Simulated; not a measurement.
# ReAg2Cl6, r2SCAN: a self-consistent calculation at fixed positions

Program: an electronic-structure code (development build), plane waves with its own PAW datasets. The cell is a slab in vacuum. It was generated, and needn't be a real material.

## Input

Lengths are in Å, energies in eV and positions fractional. Keys for the starting density, mixing and convergence are left out.

```yaml
crystal:
  lattice:
    - [6.859279, 0.0, 0.0]
    - [0.318811, 9.564522, 0.0]
    - [0.0, 0.0, 11.318805]
  atoms:
    - { symbol: Re, position: [0.751698, 0.761241, 0.146153] }
    - { symbol: Ag, position: [0.275069, 0.019887, 0.146717] }
    - { symbol: Ag, position: [0.218916, 0.488546, 0.143881] }
    - { symbol: Cl, position: [0.469251, 0.799467, 0.042313] }
    - { symbol: Cl, position: [0.070538, 0.192805, 0.024524] }
    - { symbol: Cl, position: [0.751288, 0.520193, 0.082432] }
    - { symbol: Cl, position: [0.04551, 0.702044, 0.25359] }
    - { symbol: Cl, position: [0.435247, 0.314768, 0.268604] }
    - { symbol: Cl, position: [0.757267, 0.996677, 0.210102] }
kpoints:
  mp_grid: { grid: [3, 2, 1], shift: [0.0, 0.0, 0.0] }
magnetization:
  spin_polarized: false
scf:
  occupations: { method: fermi_dirac }
  lower_state_search: "off"
hamiltonian:
  pseudopotentials: { kind: paw }
  xc: r2scan
basis:
  ecutwfc: 500
```

## Result

- Free energy: -32590.4578 eV per cell, -3621.1620 eV per atom (its zero depends on the PAW datasets)
- Energy extrapolated to zero smearing: -32590.2905 eV per cell
- Valence electrons: 95
- k-points at the start of the run: 4
- Spin: not polarised

Electrons near each atom are the smooth valence density's integral over a sphere (radii in Å: Re 1.40, Ag 1.40, Cl 1.28). The spheres may overlap, only waves up to 11 Å⁻¹ are summed, and the values aren't ionic charges.

| Atom | Electrons |
|---|---|
| Re 1 | 13.25 |
| Ag 2 | 17.76 |
| Ag 3 | 17.75 |
| Cl 4 | 6.23 |
| Cl 5 | 6.10 |
| Cl 6 | 6.12 |
| Cl 7 | 6.19 |
| Cl 8 | 6.09 |
| Cl 9 | 6.13 |

Long-wave Fourier components of the smooth valence density, as its integral over the cell times exp(-iG·r), in electrons:

| h k l | d, Å | Re | Im |
|---|---|---|---|
| 0 0 1 | 11.319 | 50.5 | -66.1 |
| 0 1 0 | 9.565 | 0.66 | 11.1 |
| 0 1 1 | 7.306 | 9.88 | 6.70 |
| 0 1 -1 | 7.306 | -8.06 | 7.14 |
| 1 0 0 | 6.856 | 0.91 | -16.8 |
| 1 0 1 | 5.864 | -11.4 | -9.69 |
| 1 0 -1 | 5.864 | 13.4 | -9.12 |
| 1 1 0 | 5.662 | -23.1 | 1.18 |
| 0 0 2 | 5.659 | -14.6 | -54.7 |
| 1 -1 0 | 5.486 | 13.2 | 0.87 |
| 1 1 1 | 5.064 | -2.09 | 2.67 |
| 1 1 -1 | 5.064 | -26.1 | -30.8 |
| 1 -1 1 | 4.937 | 3.60 | -2.73 |
| 1 -1 -1 | 4.937 | 10.7 | 14.9 |

This state isn't known to be the ground state.
